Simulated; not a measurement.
# Co6MgP4, a composed functional: a self-consistent calculation at fixed positions

Program: an electronic-structure code (development build), plane waves with its own PAW datasets. The cell matches entry 1531398 of the Crystallography Open Database, at 1.011 times its volume per atom.

## Input

Lengths are in Å, energies in eV and positions fractional. Keys for the starting density, mixing and convergence are left out.

```yaml
crystal:
  lattice:
    - [3.316468, 5.74429, 0.0]
    - [-3.316468, 5.74429, 0.0]
    - [0.0, 0.0, 3.392242]
  atoms:
    - { symbol: Co, position: [0.5355, 0.929, 0.0] }
    - { symbol: Co, position: [0.929, 0.5355, 0.0] }
    - { symbol: Co, position: [0.5355, 0.5355, 0.0] }
    - { symbol: Co, position: [0.1996, 0.6008, 0.5] }
    - { symbol: Co, position: [0.6008, 0.1996, 0.5] }
    - { symbol: Co, position: [0.1996, 0.1996, 0.5] }
    - { symbol: Mg, position: [0.0, 0.0, 0.0] }
    - { symbol: P, position: [0.8151, 0.3698, 0.5] }
    - { symbol: P, position: [0.3698, 0.8151, 0.5] }
    - { symbol: P, position: [0.8151, 0.8151, 0.5] }
    - { symbol: P, position: [0.3333, 0.3334, 0.0] }
kpoints:
  mp_grid: { grid: [3, 3, 5], shift: [0.0, 0.0, 0.5] }
magnetization:
  spin_polarized: false
scf:
  occupations: { method: gaussian, width: 0.0776 }
  lower_state_search: "off"
hamiltonian:
  pseudopotentials: { kind: paw }
  xc: { exchange: r2scan, correlation: pbesol }
basis:
  ecutwfc: 500
```

## Result

- Free energy: -35794.7832 eV per cell, -3254.0712 eV per atom (its zero depends on the PAW datasets)
- Energy extrapolated to zero smearing: -35794.7754 eV per cell
- Valence electrons: 132
- k-points at the start of the run: 12
- Spin: not polarised

Electrons near each atom are the smooth valence density's integral over a sphere (radii in Å: Co 1.39, Mg 1.40, P 1.39). The spheres may overlap, only waves up to 11 Å⁻¹ are summed, and the values aren't ionic charges.

| Atom | Electrons |
|---|---|
| Co 1 | 17.22 |
| Co 2 | 17.23 |
| Co 3 | 17.23 |
| Co 4 | 17.35 |
| Co 5 | 17.35 |
| Co 6 | 17.35 |
| Mg 7 | 8.95 |
| P 8 | 5.17 |
| P 9 | 5.17 |
| P 10 | 5.17 |
| P 11 | 5.43 |

Long-wave Fourier components of the smooth valence density, as its integral over the cell times exp(-iG·r), in electrons:

| h k l | d, Å | Re | Im |
|---|---|---|---|
| 0 1 0 | 5.744 | -11.8 | -5.84 |
| 1 0 0 | 5.744 | -11.8 | -5.84 |
| 1 1 0 | 5.744 | -11.8 | 5.84 |
| 0 0 1 | 3.392 | 2.87 | 0.00 |
| 1 2 0 | 3.317 | -8.30 | 0.00 |
| 1 -1 0 | 3.317 | -8.30 | 0.00 |
| 2 1 0 | 3.317 | -8.30 | 0.00 |
| 0 1 1 | 2.921 | -4.97 | 24.0 |
| 0 1 -1 | 2.921 | -4.97 | 24.0 |
| 1 0 1 | 2.921 | -4.97 | 24.0 |
| 1 0 -1 | 2.921 | -4.97 | 24.0 |
| 1 1 1 | 2.921 | -4.97 | -24.0 |
| 1 1 -1 | 2.921 | -4.97 | -24.0 |
| 0 2 0 | 2.872 | 17.6 | -22.2 |

This state isn't known to be the ground state.
